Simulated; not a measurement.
# SrGaCSi, PBE with spin-orbit coupling: a self-consistent calculation at fixed positions

Program: an electronic-structure code (development build), plane waves with its own PAW datasets. The cell is a known structure type with other elements put in, then strained and with its atoms displaced. It was generated, and needn't be a real material.

## Input

Lengths are in Å, energies in eV and positions fractional. Keys for the starting density, mixing and convergence are left out.

```yaml
crystal:
  lattice:
    - [2.079535, 3.79554, -0.078634]
    - [-2.147962, 3.835046, 0.00832]
    - [-0.103863, -0.048489, 5.050663]
  atoms:
    - { symbol: Sr, position: [0.994787, 0.995675, 0.062643] }
    - { symbol: Ga, position: [0.636077, 0.732024, 0.522974] }
    - { symbol: C, position: [0.684216, 0.650166, 0.870722] }
    - { symbol: Si, position: [0.370068, 0.293886, 0.430011] }
kpoints:
  mp_grid: { grid: [5, 5, 4], shift: [0.5, 0.5, 0.0] }
magnetization:
  noncollinear: true
  spin_orbit: true
scf:
  occupations: { method: fermi_dirac, width: 0.0105 }
hamiltonian:
  pseudopotentials: { kind: paw_fr }
  xc: pbe
basis:
  ecutwfc: 420
```

## Result

- Free energy: -8210.7943 eV per cell, -2052.6986 eV per atom (its zero depends on the PAW datasets)
- Energy extrapolated to zero smearing: -8210.7938 eV per cell
- Valence electrons: 31
- k-points at the start of the run: 51
- Spin: spinor wavefunctions, with every site's spin moment under 0.01 μB

Electrons near each atom are the smooth valence density's integral over a sphere (radii in Å: Sr 1.40, Ga 1.40, C 1.06, Si 1.40). The spheres may overlap, only waves up to 11 Å⁻¹ are summed, and the values aren't ionic charges.

| Atom | Electrons |
|---|---|
| Sr 1 | 8.14 |
| Ga 2 | 12.75 |
| C 3 | 3.61 |
| Si 4 | 3.28 |

Long-wave Fourier components of the smooth valence density, as its integral over the cell times exp(-iG·r), in electrons:

| h k l | d, Å | Re | Im |
|---|---|---|---|
| 0 0 1 | 5.047 | -4.28 | 0.15 |
| 1 1 0 | 3.814 | -3.44 | -8.19 |
| 0 1 0 | 3.725 | 2.45 | 10.9 |
| 1 0 0 | 3.666 | -3.19 | 9.18 |
| 1 1 -1 | 3.072 | 7.17 | 7.98 |
| 0 1 1 | 3.037 | 1.46 | -9.41 |
| 1 0 -1 | 3.032 | 13.2 | -1.40 |
| 1 1 1 | 3.015 | 13.1 | 1.31 |
| 0 1 -1 | 2.959 | 7.47 | -3.76 |
| 1 0 1 | 2.904 | 7.14 | -7.34 |
| 0 0 2 | 2.523 | 10.7 | -2.61 |
| 1 2 0 | 2.197 | 10.3 | -3.96 |
| 2 1 0 | 2.161 | 11.6 | -0.12 |
| 1 0 -2 | 2.124 | -3.31 | 6.38 |

A later search on this cell and these settings reached a state 5.5 meV per atom lower, so the state above isn't the ground state.
